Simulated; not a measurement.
# K2CrBr4, PBE: a self-consistent calculation at fixed positions

Program: an electronic-structure code (development build), plane waves with its own PAW datasets. The cell is a slab in vacuum. It was generated, and needn't be a real material.

## Input

Lengths are in Å, energies in eV and positions fractional. Keys for the starting density, mixing and convergence are left out.

```yaml
crystal:
  lattice:
    - [8.741492, 0.0, 0.0]
    - [1.336299, 5.05489, 0.0]
    - [0.0, 0.0, 13.528318]
  atoms:
    - { symbol: K, position: [0.448921, 0.274745, 0.294946] }
    - { symbol: K, position: [0.755217, 0.603256, 0.071905] }
    - { symbol: Cr, position: [0.091691, 0.904714, 0.18515] }
    - { symbol: Br, position: [0.850202, 0.536829, 0.250474] }
    - { symbol: Br, position: [0.718115, 0.134845, 0.055935] }
    - { symbol: Br, position: [0.367505, 0.331762, 0.100362] }
    - { symbol: Br, position: [0.430818, 0.788516, 0.302914] }
kpoints:
  mp_grid: { grid: [2, 4, 1], shift: [0.0, 0.5, 0.0] }
magnetization:
  spin_polarized: false
scf:
  occupations: { method: fermi_dirac }
  lower_state_search: "off"
hamiltonian:
  pseudopotentials: { kind: paw }
  xc: pbe
basis:
  ecutwfc: 420
```

## Result

- Free energy: -17584.4323 eV per cell, -2512.0618 eV per atom (its zero depends on the PAW datasets)
- Energy extrapolated to zero smearing: -17584.1672 eV per cell
- Valence electrons: 60
- k-points at the start of the run: 4
- Spin: not polarised

Electrons near each atom are the smooth valence density's integral over a sphere (radii in Å: K 1.40, Cr 1.40, Br 1.40). The spheres may overlap, only waves up to 11 Å⁻¹ are summed, and the values aren't ionic charges.

| Atom | Electrons |
|---|---|
| K 1 | 8.05 |
| K 2 | 8.10 |
| Cr 3 | 12.39 |
| Br 4 | 6.04 |
| Br 5 | 6.13 |
| Br 6 | 5.99 |
| Br 7 | 6.14 |

Long-wave Fourier components of the smooth valence density, as its integral over the cell times exp(-iG·r), in electrons:

| h k l | d, Å | Re | Im |
|---|---|---|---|
| 0 0 1 | 13.528 | 20.3 | -43.9 |
| 1 0 0 | 8.451 | -4.17 | 2.46 |
| 1 0 1 | 7.168 | 0.41 | 9.57 |
| 1 0 -1 | 7.168 | 7.13 | 5.99 |
| 0 0 2 | 6.764 | -14.6 | -16.9 |
| 1 0 2 | 5.281 | 1.08 | 1.14 |
| 1 0 -2 | 5.281 | -5.30 | 20.9 |
| 0 1 0 | 5.055 | 0.01 | 1.74 |
| 1 1 0 | 4.928 | 4.61 | 2.28 |
| 0 1 1 | 4.735 | 3.13 | -1.80 |
| 0 1 -1 | 4.735 | -3.29 | 0.52 |
| 1 1 1 | 4.631 | 2.84 | -1.94 |
| 1 1 -1 | 4.631 | 1.64 | 7.42 |
| 0 0 3 | 4.509 | 0.76 | 0.44 |

This state isn't known to be the ground state.
